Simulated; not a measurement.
# Pt2S6Na6P2, r2SCAN: a self-consistent calculation at fixed positions

Program: an electronic-structure code (development build), plane waves with its own PAW datasets. The cell is disordered. It was generated, and needn't be a real material.

## Input

Lengths are in Å, energies in eV and positions fractional. Keys for the starting density, mixing and convergence are left out.

```yaml
crystal:
  lattice:
    - [7.23088, 1.308189, -1.31511]
    - [0.771828, 6.613391, -0.366717]
    - [-0.446742, -0.898938, 8.010206]
  atoms:
    - { symbol: Pt, position: [0.90532, 0.639303, 0.993126] }
    - { symbol: Pt, position: [0.308847, 0.517939, 0.150219] }
    - { symbol: S, position: [0.044351, 0.54012, 0.338624] }
    - { symbol: S, position: [0.316947, 0.442169, 0.736228] }
    - { symbol: Na, position: [0.976838, 0.785886, 0.662144] }
    - { symbol: Na, position: [0.307601, 0.12491, 0.324036] }
    - { symbol: Na, position: [0.55229, 0.899072, 0.755712] }
    - { symbol: Na, position: [0.726091, 0.299323, 0.760082] }
    - { symbol: S, position: [0.31469, 0.775229, 0.93013] }
    - { symbol: S, position: [0.157053, 0.106203, 0.616984] }
    - { symbol: S, position: [0.26515, 0.174521, 0.933166] }
    - { symbol: S, position: [0.01812, 0.033776, 0.993963] }
    - { symbol: P, position: [0.32556, 0.679794, 0.48279] }
    - { symbol: P, position: [0.592875, 0.803963, 0.168048] }
    - { symbol: Na, position: [0.913078, 0.986316, 0.301283] }
    - { symbol: Na, position: [0.70016, 0.483835, 0.401469] }
kpoints:
  mp_grid: { grid: [3, 3, 3], shift: [0.0, 0.0, 0.0] }
magnetization:
  spin_polarized: false
scf:
  occupations: { method: gaussian, width: 0.0176 }
  lower_state_search: "off"
hamiltonian:
  pseudopotentials: { kind: paw }
  xc: r2scan
basis:
  ecutwfc: 500
```

## Result

- Free energy: -40957.0666 eV per cell, -2559.8167 eV per atom (its zero depends on the PAW datasets)
- Energy extrapolated to zero smearing: -40957.0658 eV per cell
- Valence electrons: 136
- k-points at the start of the run: 14
- Spin: not polarised

Electrons near each atom are the smooth valence density's integral over a sphere (radii in Å: Pt 1.40, S 1.32, Na 1.40, P 1.39). The spheres may overlap, only waves up to 11 Å⁻¹ are summed, and the values aren't ionic charges.

| Atom | Electrons |
|---|---|
| Pt 1 | 16.69 |
| Pt 2 | 16.72 |
| S 3 | 5.17 |
| S 4 | 5.09 |
| Na 5 | 8.29 |
| Na 6 | 8.24 |
| Na 7 | 8.27 |
| Na 8 | 8.21 |
| S 9 | 5.16 |
| S 10 | 5.16 |
| S 11 | 5.12 |
| S 12 | 5.16 |
| P 13 | 4.10 |
| P 14 | 4.08 |
| Na 15 | 8.27 |
| Na 16 | 8.26 |

Long-wave Fourier components of the smooth valence density, as its integral over the cell times exp(-iG·r), in electrons:

| h k l | d, Å | Re | Im |
|---|---|---|---|
| 0 0 1 | 7.777 | 15.3 | -4.45 |
| 1 0 0 | 6.973 | 11.4 | -12.0 |
| 0 1 0 | 6.335 | -12.6 | 16.4 |
| 1 0 -1 | 5.835 | 15.4 | -2.71 |
| 1 1 0 | 5.465 | -3.93 | 10.4 |
| 0 1 -1 | 5.188 | -8.64 | -0.95 |
| 1 1 -1 | 5.131 | -15.8 | 10.7 |
| 1 0 1 | 4.723 | -6.32 | -5.06 |
| 0 1 1 | 4.675 | -9.09 | 21.3 |
| 1 -1 0 | 4.170 | 10.6 | -9.44 |
| 1 1 1 | 4.014 | -4.70 | 7.14 |
| 0 0 2 | 3.888 | -11.9 | 3.67 |
| 1 -1 -1 | 3.763 | -9.73 | 18.2 |
| 1 0 -2 | 3.746 | 26.9 | 0.25 |

This state isn't known to be the ground state.
